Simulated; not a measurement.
# Ta5Pb2, r2SCAN: a self-consistent calculation at fixed positions

Program: an electronic-structure code (development build), plane waves with its own PAW datasets. The cell is a crystal's, with a point defect. It was generated, and needn't be a real material.

## Input

Lengths are in Å, energies in eV and positions fractional. Keys for the starting density, mixing and convergence are left out.

```yaml
crystal:
  lattice:
    - [5.431571, -0.002963, -0.032876]
    - [-0.002963, 5.408271, 0.010157]
    - [-0.032876, 0.010157, 5.381033]
  atoms:
    - { symbol: Ta, position: [0.252395, 0.99078, 0.476175] }
    - { symbol: Ta, position: [0.51082, 0.766758, 0.984806] }
    - { symbol: Ta, position: [0.745656, 0.000794, 0.517092] }
    - { symbol: Ta, position: [0.524879, 0.240809, 0.014765] }
    - { symbol: Ta, position: [0.014033, 0.480843, 0.21838] }
    - { symbol: Pb, position: [0.010427, 0.986662, 0.979595] }
    - { symbol: Pb, position: [0.502175, 0.444205, 0.531043] }
kpoints:
  mp_grid: { grid: [4, 4, 4], shift: [0.5, 0.0, 0.5] }
magnetization:
  spin_polarized: false
scf:
  occupations: { method: fermi_dirac }
  lower_state_search: "off"
hamiltonian:
  pseudopotentials: { kind: paw }
  xc: r2scan
basis:
  ecutwfc: 500
```

## Result

- Free energy: -73558.3575 eV per cell, -10508.3368 eV per atom (its zero depends on the PAW datasets)
- Energy extrapolated to zero smearing: -73558.2613 eV per cell
- Valence electrons: 93
- k-points at the start of the run: 32
- Spin: not polarised

Electrons near each atom are the smooth valence density's integral over a sphere (radii in Å: Ta 1.40, Pb 1.40). The spheres may overlap, only waves up to 11 Å⁻¹ are summed, and the values aren't ionic charges.

| Atom | Electrons |
|---|---|
| Ta 1 | 11.15 |
| Ta 2 | 11.17 |
| Ta 3 | 11.19 |
| Ta 4 | 11.23 |
| Ta 5 | 10.82 |
| Pb 6 | 12.35 |
| Pb 7 | 12.33 |

Long-wave Fourier components of the smooth valence density, as its integral over the cell times exp(-iG·r), in electrons:

| h k l | d, Å | Re | Im |
|---|---|---|---|
| 1 0 0 | 5.431 | -10.7 | 0.83 |
| 0 1 0 | 5.408 | 12.8 | -3.70 |
| 0 0 1 | 5.381 | 2.24 | -6.88 |
| 1 0 -1 | 3.846 | 6.50 | 9.70 |
| 1 -1 0 | 3.834 | 6.75 | -2.74 |
| 1 1 0 | 3.830 | 9.30 | 3.07 |
| 0 1 1 | 3.822 | -1.04 | 10.4 |
| 0 1 -1 | 3.807 | 2.88 | -3.91 |
| 1 0 1 | 3.800 | 0.97 | -7.70 |
| 1 -1 -1 | 3.139 | -0.81 | -7.13 |
| 1 1 -1 | 3.129 | -0.21 | -11.2 |
| 1 1 1 | 3.112 | -2.69 | 6.33 |
| 1 -1 1 | 3.106 | -2.78 | 10.9 |
| 2 0 0 | 2.716 | 18.9 | -4.80 |

This state isn't known to be the ground state.
